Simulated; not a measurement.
# SRb, Hartree-Fock: a self-consistent calculation at fixed positions

Program: an electronic-structure code (development build), plane waves with its own PAW datasets. The system is an isolated atom, molecule or cluster in a periodic box.

## Input

Lengths are in Å, energies in eV and positions fractional. Keys for the starting density, mixing and convergence are left out.

```yaml
crystal:
  lattice:
    - [12.462955, 0.0, 0.0]
    - [0.0, 12.462955, 0.0]
    - [0.0, 0.0, 12.462955]
  atoms:
    - { symbol: S, position: [0.5, 0.5, 0.374435557], spin: 0.5 }
    - { symbol: Rb, position: [0.5, 0.5, 0.625564443], spin: 0.5 }
kpoints:
  mp_grid: { grid: [1, 1, 1], shift: [0, 0, 0] }
magnetization:
  spin_polarized: true
scf:
  occupations: { method: gaussian, width: 0.1035 }
hamiltonian:
  pseudopotentials: { kind: paw }
  xc: hf
basis:
  ecutwfc: 420
```

## Result

- Free energy: -4115.4810 eV per cell, -2057.7405 eV per atom (its zero depends on the PAW datasets)
- Energy extrapolated to zero smearing: -4115.4810 eV per cell
- Valence electrons: 15
- k-points at the start of the run: 1
- Spin: collinear
- Total spin moment of the cell: about 1.0 μB

Electrons near each atom are the smooth valence density's integral over a sphere (radii in Å: S 1.32, Rb 1.40). The spheres may overlap, only waves up to 11 Å⁻¹ are summed, and the values aren't ionic charges. The spin moments are the program's own, from other spheres that don't overlap.

| Atom | Electrons | Spin moment, μB |
|---|---|---|
| S 1 | 4.99 | 0.79 |
| Rb 2 | 7.43 | 0.00 |

Long-wave Fourier components of the smooth valence density, as its integral over the cell times exp(-iG·r), in electrons:

| h k l | d, Å | Re | Im |
|---|---|---|---|
| 0 0 1 | 12.463 | -10.1 | 1.03 |
| 0 1 0 | 12.463 | -14.3 | 0.00 |
| 1 0 0 | 12.463 | -14.3 | 0.00 |
| 0 1 1 | 8.813 | 9.60 | -1.09 |
| 0 1 -1 | 8.813 | 9.60 | 1.09 |
| 1 0 1 | 8.813 | 9.60 | -1.09 |
| 1 0 -1 | 8.813 | 9.60 | 1.09 |
| 1 1 0 | 8.813 | 13.7 | 0.00 |
| 1 -1 0 | 8.813 | 13.5 | 0.00 |
| 1 1 1 | 7.196 | -9.20 | 1.08 |
| 1 1 -1 | 7.196 | -9.20 | -1.08 |
| 1 -1 1 | 7.196 | -9.09 | 1.18 |
| 1 -1 -1 | 7.196 | -9.09 | -1.18 |
| 0 0 2 | 6.231 | 0.01 | -1.61 |

A later search on this cell and these settings reached a state 17 meV per atom lower, so the state above isn't the ground state.
